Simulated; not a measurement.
# TmCl2, r2SCAN +U with spin-orbit coupling: a self-consistent calculation at fixed positions

Program: an electronic-structure code (development build), plane waves with its own PAW datasets. The cell is a known structure type with other elements put in, at an estimated volume. It was generated, and needn't be a real material.

## Input

Lengths are in Å, energies in eV and positions fractional. Keys for the starting density, mixing and convergence are left out.

```yaml
crystal:
  lattice:
    - [0.0, 3.3401492, 3.3401492]
    - [3.3401492, 0.0, 3.3401492]
    - [3.3401492, 3.3401492, 0.0]
  atoms:
    - { symbol: Tm, position: [0.0, 0.0, 0.0] }
    - { symbol: Cl, position: [0.25, 0.25, 0.25] }
    - { symbol: Cl, position: [0.75, 0.75, 0.75] }
kpoints:
  mp_grid: { grid: [5, 5, 5], shift: [0.0, 0.0, 0.0] }
magnetization:
  noncollinear: true
  spin_orbit: true
scf:
  occupations: { method: gaussian, width: 0.0294 }
hamiltonian:
  pseudopotentials: { kind: paw_fr }
  xc: r2scan
  hubbard:
    projectors: all-electron-ortho-atomic
    sites: [{ species: Tm, l: f, u: 4.77, j: 0.69 }]
basis:
  ecutwfc: 500
```

## Result

- Free energy: -15072.0278 eV per cell, -5024.0093 eV per atom (its zero depends on the PAW datasets)
- Energy extrapolated to zero smearing: -15072.0200 eV per cell
- Valence electrons: 37
- k-points at the start of the run: 63 (the crystal's symmetry wasn't imposed)
- Spin: spinor wavefunctions, with every site's spin moment under 0.01 μB

Electrons near each atom are the smooth valence density's integral over a sphere (radii in Å: Tm 1.40, Cl 1.28). The spheres may overlap, only waves up to 11 Å⁻¹ are summed, and the values aren't ionic charges.

| Atom | Electrons |
|---|---|
| Tm 1 | 20.85 |
| Cl 2 | 6.30 |
| Cl 3 | 6.30 |

Eigenvalues of the Hubbard occupation matrices (spin and orbital together):

- Tm 1 4f: 0.50 0.50 1.00 1.00 1.00 1.00 1.00 1.00 1.00 1.00 1.00 1.00 1.00 1.00

Long-wave Fourier components of the smooth valence density, as the integral over the cell of the density times exp(-iG·r), in electrons:

| h k l | d, Å | Re | Im |
|---|---|---|---|
| 1 1 1 | 3.857 | 17.9 | 0.00 |
| 0 0 1 | 3.857 | 17.9 | 0.00 |
| 0 1 0 | 3.857 | 17.9 | 0.00 |
| 1 0 0 | 3.857 | 17.9 | 0.00 |
| 0 1 1 | 3.340 | 8.65 | 0.00 |
| 1 0 1 | 3.340 | 8.65 | 0.00 |
| 1 1 0 | 3.340 | 8.65 | 0.00 |
| 1 1 2 | 2.362 | 18.2 | 0.00 |
| 1 2 1 | 2.362 | 18.2 | 0.00 |
| 1 -1 0 | 2.362 | 18.2 | 0.00 |
| 2 1 1 | 2.362 | 18.2 | 0.00 |
| 0 1 -1 | 2.362 | 18.2 | 0.00 |
| 1 0 -1 | 2.362 | 18.2 | 0.00 |
| 0 1 2 | 2.014 | 11.9 | 0.00 |

A later search on this cell and these settings reached a lower state, so the state above isn't the ground state. An open f shell has many self-consistent states, and a run often ends in a higher one.
